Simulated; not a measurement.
# Sn4Ni2Dy2, r2SCAN +U: a self-consistent calculation at fixed positions

Program: an electronic-structure code (development build), plane waves with its own PAW datasets. The cell is a known structure type with other elements put in, at an estimated volume. It was generated, and needn't be a real material.

## Input

Lengths are in Å, energies in eV and positions fractional. Keys for the starting density, mixing and convergence are left out.

```yaml
crystal:
  lattice:
    - [4.41405018, 0.0, 0.0]
    - [2.20702509, -8.78897633, 0.0]
    - [0.0, 0.0, -4.33151474]
  atoms:
    - { symbol: Sn, position: [0.4508, 0.0984, 0.75] }
    - { symbol: Sn, position: [0.5492, 0.9016, 0.25] }
    - { symbol: Sn, position: [0.7482, 0.5036, 0.75] }
    - { symbol: Sn, position: [0.2518, 0.4964, 0.25] }
    - { symbol: Ni, position: [0.3167, 0.3666, 0.75], spin: 2.0 }
    - { symbol: Ni, position: [0.6833, 0.6334, 0.25], spin: -2.0 }
    - { symbol: Dy, position: [0.105, 0.79, 0.75], spin: 5.0 }
    - { symbol: Dy, position: [0.895, 0.21, 0.25], spin: -5.0 }
kpoints:
  mp_grid: { grid: [4, 2, 4], shift: [0.5, 0.0, 0.5] }
magnetization:
  spin_polarized: true
scf:
  occupations: { method: cold, width: 0.0428 }
hamiltonian:
  pseudopotentials: { kind: paw }
  xc: r2scan
  hubbard:
    projectors: all-electron-ortho-atomic
    sites: [{ species: Dy, l: f, u_eff: 6.94 }]
basis:
  ecutwfc: 500
```

## Result

- Free energy: -57084.6835 eV per cell, -7135.5854 eV per atom (its zero depends on the PAW datasets)
- Energy extrapolated to zero smearing: -57084.6835 eV per cell
- Valence electrons: 132
- k-points at the start of the run: 8
- Spin: collinear
- Total spin moment of the cell: about 0.0 μB

Electrons near each atom are the smooth valence density's integral over a sphere (radii in Å: Sn 1.40, Ni 1.38, Dy 1.40). The spheres may overlap, only waves up to 11 Å⁻¹ are summed, and the values aren't ionic charges. The spin moments are the program's own, from other spheres that don't overlap.

| Atom | Electrons | Spin moment, μB |
|---|---|---|
| Sn 1 | 12.52 | 0.01 |
| Sn 2 | 12.51 | -0.01 |
| Sn 3 | 12.58 | 0.00 |
| Sn 4 | 12.58 | 0.00 |
| Ni 5 | 18.09 | 0.00 |
| Ni 6 | 18.09 | 0.00 |
| Dy 7 | 17.63 | 5.14 |
| Dy 8 | 17.63 | -5.14 |

Long-wave Fourier components of the smooth valence density, as the integral over the cell of the density times exp(-iG·r), in electrons:

| h k l | d, Å | Re | Im |
|---|---|---|---|
| 0 1 0 | 8.789 | -18.8 | 0.00 |
| 0 2 0 | 4.394 | -2.46 | 0.00 |
| 1 0 0 | 4.281 | -8.66 | 0.00 |
| 1 1 0 | 4.281 | -8.66 | 0.00 |
| 0 1 1 | 3.885 | 5.44 | 0.00 |
| 0 1 -1 | 3.885 | -5.44 | 0.00 |
| 1 2 0 | 3.526 | 6.53 | 0.00 |
| 1 -1 0 | 3.526 | 6.53 | 0.00 |
| 0 2 1 | 3.085 | -23.2 | 0.00 |
| 0 2 -1 | 3.085 | 23.2 | 0.00 |
| 1 0 1 | 3.045 | 29.0 | 0.00 |
| 1 0 -1 | 3.045 | -29.0 | 0.00 |
| 1 1 1 | 3.045 | -29.0 | 0.00 |
| 1 1 -1 | 3.045 | 29.0 | 0.00 |

This state isn't known to be the ground state. An open f shell has many self-consistent states, and a run often ends in a higher one.
